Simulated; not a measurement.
# Ag4Al4S8, a composed functional: a self-consistent calculation at fixed positions

Program: an electronic-structure code (development build), plane waves with its own PAW datasets. The cell is strained, with displaced atoms. It was generated, and needn't be a real material.

## Input

Lengths are in Å, energies in eV and positions fractional. Keys for the starting density, mixing and convergence are left out.

```yaml
crystal:
  lattice:
    - [4.912019, 3.096402, -0.192457]
    - [-3.312092, 6.257604, 0.159311]
    - [-0.265892, 0.026238, 6.966869]
  atoms:
    - { symbol: Ag, position: [0.214728, 0.244955, 0.569713] }
    - { symbol: Ag, position: [0.136696, 0.744446, 0.550031] }
    - { symbol: Ag, position: [0.678974, 0.038602, 0.574781] }
    - { symbol: Ag, position: [0.642733, 0.528003, 0.516501] }
    - { symbol: Al, position: [0.044711, 0.997325, 0.977253] }
    - { symbol: Al, position: [0.967284, 0.504399, 0.017994] }
    - { symbol: Al, position: [0.444546, 0.256406, 0.002794] }
    - { symbol: Al, position: [0.493828, 0.750151, 0.042744] }
    - { symbol: S, position: [0.187528, 0.259991, 0.20047] }
    - { symbol: S, position: [0.190091, 0.73611, 0.189049] }
    - { symbol: S, position: [0.668889, 0.00829, 0.191179] }
    - { symbol: S, position: [0.635378, 0.485406, 0.179826] }
    - { symbol: S, position: [0.299376, 0.505573, 0.813405] }
    - { symbol: S, position: [0.38215, 0.982861, 0.803316] }
    - { symbol: S, position: [0.844192, 0.256871, 0.830064] }
    - { symbol: S, position: [0.807695, 0.761246, 0.799068] }
kpoints:
  mp_grid: { grid: [3, 3, 3], shift: [0.0, 0.5, 0.5] }
magnetization:
  spin_polarized: false
scf:
  occupations: { method: cold, width: 0.0305 }
  lower_state_search: "off"
hamiltonian:
  pseudopotentials: { kind: paw }
  xc: { exchange: r2scan, correlation: pbesol }
basis:
  ecutwfc: 500
```

## Result

- Free energy: -39899.3658 eV per cell, -2493.7104 eV per atom (its zero depends on the PAW datasets)
- Energy extrapolated to zero smearing: -39899.3658 eV per cell
- Valence electrons: 136
- k-points at the start of the run: 14
- Spin: not polarised

Electrons near each atom are the smooth valence density's integral over a sphere (radii in Å: Ag 1.40, Al 1.40, S 1.32). The spheres may overlap, only waves up to 11 Å⁻¹ are summed, and the values aren't ionic charges.

| Atom | Electrons |
|---|---|
| Ag 1 | 18.00 |
| Ag 2 | 17.97 |
| Ag 3 | 18.06 |
| Ag 4 | 17.95 |
| Al 5 | 2.21 |
| Al 6 | 2.41 |
| Al 7 | 2.69 |
| Al 8 | 2.78 |
| S 9 | 5.63 |
| S 10 | 5.64 |
| S 11 | 5.45 |
| S 12 | 5.74 |
| S 13 | 5.61 |
| S 14 | 5.68 |
| S 15 | 5.58 |
| S 16 | 5.56 |

Long-wave Fourier components of the smooth valence density, as the integral over the cell of the density times exp(-iG·r), in electrons:

| h k l | d, Å | Re | Im |
|---|---|---|---|
| 0 1 0 | 7.054 | -1.01 | -1.12 |
| 0 0 1 | 6.950 | -41.3 | 21.7 |
| 1 0 0 | 5.780 | -5.64 | -2.06 |
| 0 1 1 | 5.075 | 3.07 | 5.88 |
| 0 1 -1 | 4.835 | -1.02 | -7.02 |
| 1 1 0 | 4.652 | -0.63 | 9.23 |
| 1 0 -1 | 4.598 | 1.05 | -1.78 |
| 1 -1 0 | 4.310 | 3.49 | -2.21 |
| 1 0 1 | 4.305 | 3.17 | 1.98 |
| 1 1 -1 | 3.905 | 4.73 | -0.92 |
| 1 1 1 | 3.828 | -7.05 | -11.7 |
| 1 -1 -1 | 3.800 | -2.34 | 8.09 |
| 1 -1 1 | 3.539 | -8.52 | 4.85 |
| 0 2 0 | 3.527 | -2.48 | -11.8 |

This state isn't known to be the ground state.
